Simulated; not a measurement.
# AlTiCu2, r2SCAN with spin-orbit coupling: a self-consistent calculation at fixed positions

Program: an electronic-structure code (development build), plane waves with its own PAW datasets. The cell is strained, with displaced atoms. It was generated, and needn't be a real material.

## Input

Lengths are in Å, energies in eV and positions fractional. Keys for the starting density, mixing and convergence are left out.

```yaml
crystal:
  lattice:
    - [-0.009248, 3.064902, 3.036163]
    - [3.114078, -0.053318, 3.080232]
    - [3.109532, 3.104426, -0.048772]
  atoms:
    - { symbol: Al, position: [0.939366, 0.009826, 0.017367] }
    - { symbol: Ti, position: [0.517925, 0.467086, 0.477374], spin: 1, spin_axis: [0.70764, 0.70648, -0.0111] }
    - { symbol: Cu, position: [0.25857, 0.270105, 0.242804], spin: 1, spin_axis: [0.70764, 0.70648, -0.0111] }
    - { symbol: Cu, position: [0.795448, 0.707841, 0.721674], spin: 1, spin_axis: [0.70764, 0.70648, -0.0111] }
kpoints:
  mp_grid: { grid: [5, 5, 5], shift: [0.0, 0.0, 0.0] }
magnetization:
  noncollinear: true
  spin_orbit: true
scf:
  occupations: { method: fermi_dirac }
hamiltonian:
  pseudopotentials: { kind: paw_fr }
  xc: r2scan
basis:
  ecutwfc: 500
```

## Result

- Free energy: -16303.7213 eV per cell, -4075.9303 eV per atom (its zero depends on the PAW datasets)
- Energy extrapolated to zero smearing: -16303.6927 eV per cell
- Valence electrons: 53
- k-points at the start of the run: 125
- Spin: spinor wavefunctions, with every site's spin moment under 0.01 μB

Electrons near each atom are the smooth valence density's integral over a sphere (radii in Å: Al 1.40, Ti 1.40, Cu 1.40). The spheres may overlap, only waves up to 11 Å⁻¹ are summed, and the values aren't ionic charges.

| Atom | Electrons |
|---|---|
| Al 1 | 2.18 |
| Ti 2 | 10.76 |
| Cu 3 | 18.72 |
| Cu 4 | 18.70 |

Long-wave Fourier components of the smooth valence density, as the integral over the cell of the density times exp(-iG·r), in electrons:

| h k l | d, Å | Re | Im |
|---|---|---|---|
| 0 1 0 | 3.623 | -13.3 | -2.21 |
| 0 0 1 | 3.616 | -9.31 | -1.53 |
| 1 0 0 | 3.554 | -3.73 | 0.69 |
| 1 1 1 | 3.540 | -2.49 | -1.69 |
| 0 1 1 | 3.116 | -20.6 | -2.71 |
| 1 0 1 | 3.110 | -21.6 | 2.13 |
| 1 1 0 | 3.082 | -21.4 | 3.87 |
| 0 1 -1 | 2.223 | 29.7 | -0.68 |
| 1 -1 0 | 2.206 | 27.6 | -7.22 |
| 1 1 2 | 2.197 | 28.5 | 4.86 |
| 1 0 -1 | 2.193 | 28.0 | -8.01 |
| 1 2 1 | 2.189 | 27.5 | 4.09 |
| 2 1 1 | 2.157 | 28.8 | -3.21 |
| 1 -1 1 | 1.892 | 0.59 | 0.08 |

This state isn't known to be the ground state.
